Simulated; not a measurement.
# MnRh2Sn, PBEsol: a self-consistent calculation at fixed positions

Program: an electronic-structure code (development build), plane waves with its own PAW datasets. The cell is strained, with displaced atoms. It was generated, and needn't be a real material.

## Input

Lengths are in Å, energies in eV and positions fractional. Keys for the starting density, mixing and convergence are left out.

```yaml
crystal:
  lattice:
    - [-0.016169, 3.088583, 3.063422]
    - [3.052673, 0.008431, 3.038821]
    - [3.034387, 3.045697, 0.026716]
  atoms:
    - { symbol: Mn, position: [0.006016, 0.021912, 0.001389] }
    - { symbol: Rh, position: [0.250071, 0.149474, 0.348841] }
    - { symbol: Rh, position: [0.805531, 0.733478, 0.698292] }
    - { symbol: Sn, position: [0.529122, 0.442446, 0.47169] }
kpoints:
  mp_grid: { grid: [5, 5, 5], shift: [0.5, 0.5, 0.5] }
magnetization:
  spin_polarized: false
scf:
  occupations: { method: fermi_dirac }
  lower_state_search: "off"
hamiltonian:
  pseudopotentials: { kind: paw }
  xc: pbesol
basis:
  ecutwfc: 420
```

## Result

- Free energy: -22495.1434 eV per cell, -5623.7859 eV per atom (its zero depends on the PAW datasets)
- Energy extrapolated to zero smearing: -22495.0157 eV per cell
- Valence electrons: 63
- k-points at the start of the run: 63
- Spin: not polarised

Electrons near each atom are the smooth valence density's integral over a sphere (radii in Å: Mn 1.40, Rh 1.40, Sn 1.40). The spheres may overlap, only waves up to 11 Å⁻¹ are summed, and the values aren't ionic charges.

| Atom | Electrons |
|---|---|
| Mn 1 | 14.88 |
| Rh 2 | 16.69 |
| Rh 3 | 16.63 |
| Sn 4 | 12.81 |

Long-wave Fourier components of the smooth valence density, as its integral over the cell times exp(-iG·r), in electrons:

| h k l | d, Å | Re | Im |
|---|---|---|---|
| 1 0 0 | 3.555 | 6.44 | 0.53 |
| 1 1 1 | 3.530 | 3.37 | -5.29 |
| 0 1 0 | 3.517 | 8.53 | -2.56 |
| 0 0 1 | 3.489 | -8.55 | -0.10 |
| 1 0 1 | 3.062 | -0.92 | 6.12 |
| 0 1 1 | 3.051 | -3.27 | -1.94 |
| 1 1 0 | 3.037 | -0.81 | -4.15 |
| 2 1 1 | 2.175 | 28.4 | -2.72 |
| 1 -1 0 | 2.174 | 25.8 | -9.88 |
| 1 2 1 | 2.154 | 25.1 | 6.98 |
| 1 0 -1 | 2.152 | 25.2 | -2.56 |
| 1 1 2 | 2.150 | 25.6 | 0.04 |
| 0 1 -1 | 2.139 | 22.9 | 5.35 |
| 2 0 1 | 1.859 | 3.61 | -0.42 |

This state isn't known to be the ground state.
